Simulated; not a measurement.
# EuAg4In8, PBE: a self-consistent calculation at fixed positions

Program: an electronic-structure code (development build), plane waves with its own PAW datasets. The cell is strained, with displaced atoms. It was generated, and needn't be a real material.

## Input

Lengths are in Å, energies in eV and positions fractional. Keys for the starting density, mixing and convergence are left out.

```yaml
crystal:
  lattice:
    - [-0.123673, 0.064785, 5.707469]
    - [4.935613, -5.021879, 2.693216]
    - [4.940047, 4.902641, -2.903892]
  atoms:
    - { symbol: Eu, position: [0.011414, 0.994708, 0.005234] }
    - { symbol: Ag, position: [0.506166, 0.99851, 0.499968] }
    - { symbol: Ag, position: [0.48383, 0.497929, 0.998013] }
    - { symbol: Ag, position: [0.99427, 0.999581, 0.503956] }
    - { symbol: Ag, position: [0.006666, 0.497327, 0.001451] }
    - { symbol: In, position: [0.01199, 0.33203, 0.353973] }
    - { symbol: In, position: [0.363192, 0.631501, 0.352785] }
    - { symbol: In, position: [0.989726, 0.652714, 0.66842] }
    - { symbol: In, position: [0.658254, 0.343092, 0.657558] }
    - { symbol: In, position: [0.499016, 0.789077, 0.785652] }
    - { symbol: In, position: [0.296849, 0.204788, 0.793736] }
    - { symbol: In, position: [0.511311, 0.205392, 0.225902] }
    - { symbol: In, position: [0.709951, 0.792115, 0.198869] }
kpoints:
  mp_grid: { grid: [4, 3, 3], shift: [0.0, 0.5, 0.5] }
magnetization:
  spin_polarized: false
scf:
  occupations: { method: fermi_dirac }
  lower_state_search: "off"
hamiltonian:
  pseudopotentials: { kind: paw }
  xc: pbe
basis:
  ecutwfc: 420
```

## Result

- Free energy: -83906.0489 eV per cell, -6454.3115 eV per atom (its zero depends on the PAW datasets)
- Energy extrapolated to zero smearing: -83905.5745 eV per cell
- Valence electrons: 197
- k-points at the start of the run: 19
- Spin: not polarised

Electrons near each atom are the smooth valence density's integral over a sphere (radii in Å: Eu 1.40, Ag 1.40, In 1.40). The spheres may overlap, only waves up to 11 Å⁻¹ are summed, and the values aren't ionic charges.

| Atom | Electrons |
|---|---|
| Eu 1 | 14.72 |
| Ag 2 | 18.15 |
| Ag 3 | 18.15 |
| Ag 4 | 18.16 |
| Ag 5 | 18.14 |
| In 6 | 11.45 |
| In 7 | 11.45 |
| In 8 | 11.46 |
| In 9 | 11.47 |
| In 10 | 11.55 |
| In 11 | 11.55 |
| In 12 | 11.57 |
| In 13 | 11.53 |

Long-wave Fourier components of the smooth valence density, as its integral over the cell times exp(-iG·r), in electrons:

| h k l | d, Å | Re | Im |
|---|---|---|---|
| 0 1 0 | 7.102 | 0.66 | -1.38 |
| 0 0 1 | 6.938 | 0.03 | 1.32 |
| 1 0 -1 | 5.031 | -1.45 | -4.60 |
| 1 0 0 | 4.999 | -4.67 | -0.55 |
| 0 1 -1 | 4.993 | -33.6 | 2.99 |
| 0 1 1 | 4.933 | -37.1 | 1.88 |
| 1 1 -1 | 4.906 | -5.24 | 1.86 |
| 1 1 0 | 4.849 | -3.67 | 2.87 |
| 1 -1 -1 | 3.601 | 2.77 | 0.62 |
| 1 -1 0 | 3.600 | 7.98 | 2.97 |
| 0 2 0 | 3.551 | 26.1 | -0.26 |
| 1 0 -2 | 3.523 | 3.92 | 0.23 |
| 1 0 1 | 3.490 | 7.07 | -2.62 |
| 1 1 -2 | 3.490 | 8.29 | 0.33 |

This state isn't known to be the ground state.
